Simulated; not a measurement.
# BeBaMgCaO6, PBE: a self-consistent calculation at fixed positions

Program: an electronic-structure code (development build), plane waves with its own PAW datasets. The cell is a crystal's, with a point defect. It was generated, and needn't be a real material.

## Input

Lengths are in Å, energies in eV and positions fractional. Keys for the starting density, mixing and convergence are left out.

```yaml
crystal:
  lattice:
    - [-0.060321, 3.980484, 4.141085]
    - [4.005889, -0.007774, 4.088538]
    - [3.905198, 3.827246, 0.092918]
  atoms:
    - { symbol: Be, position: [0.240815, 0.262966, 0.268966] }
    - { symbol: Ba, position: [0.748454, 0.75784, 0.753569] }
    - { symbol: Mg, position: [0.009096, 0.961383, 0.000424] }
    - { symbol: Ca, position: [0.483388, 0.482186, 0.519806] }
    - { symbol: O, position: [0.797345, 0.22447, 0.226821] }
    - { symbol: O, position: [0.257791, 0.753852, 0.268291] }
    - { symbol: O, position: [0.258475, 0.782607, 0.714973] }
    - { symbol: O, position: [0.762734, 0.208638, 0.743499] }
    - { symbol: O, position: [0.279456, 0.229082, 0.726037] }
    - { symbol: O, position: [0.762576, 0.738885, 0.281057] }
kpoints:
  mp_grid: { grid: [4, 4, 4], shift: [0.0, 0.0, 0.5] }
magnetization:
  spin_polarized: false
scf:
  occupations: { method: fermi_dirac }
  lower_state_search: "off"
hamiltonian:
  pseudopotentials: { kind: paw }
  xc: pbe
basis:
  ecutwfc: 420
```

## Result

- Free energy: -13180.1087 eV per cell, -1318.0109 eV per atom (its zero depends on the PAW datasets)
- Energy extrapolated to zero smearing: -13179.8968 eV per cell
- Valence electrons: 68
- k-points at the start of the run: 32
- Spin: not polarised

Electrons near each atom are the smooth valence density's integral over a sphere (radii in Å: Be 1.31, Ba 1.40, Mg 1.40, Ca 1.40, O 0.95). The spheres may overlap, only waves up to 11 Å⁻¹ are summed, and the values aren't ionic charges.

| Atom | Electrons |
|---|---|
| Be 1 | 0.70 |
| Ba 2 | 7.45 |
| Mg 3 | 10.43 |
| Ca 4 | 10.10 |
| O 5 | 5.47 |
| O 6 | 5.55 |
| O 7 | 5.56 |
| O 8 | 5.53 |
| O 9 | 5.55 |
| O 10 | 5.51 |

Long-wave Fourier components of the smooth valence density, as its integral over the cell times exp(-iG·r), in electrons:

| h k l | d, Å | Re | Im |
|---|---|---|---|
| 1 0 0 | 4.706 | 1.65 | 3.98 |
| 0 1 0 | 4.623 | 4.57 | 6.69 |
| 1 1 1 | 4.607 | 0.06 | -4.62 |
| 0 0 1 | 4.467 | -2.24 | 6.12 |
| 1 1 0 | 4.066 | 18.8 | 2.04 |
| 0 1 1 | 3.983 | 19.0 | 2.32 |
| 1 0 1 | 3.903 | 19.1 | -0.94 |
| 2 1 1 | 2.869 | 7.25 | 2.14 |
| 1 2 1 | 2.861 | 6.12 | 4.61 |
| 1 -1 0 | 2.847 | 7.28 | -1.09 |
| 1 0 -1 | 2.830 | 7.74 | 4.74 |
| 0 1 -1 | 2.765 | 6.40 | -1.11 |
| 1 1 2 | 2.732 | 6.61 | -1.09 |
| 2 1 0 | 2.466 | 1.98 | -3.03 |

This state isn't known to be the ground state.
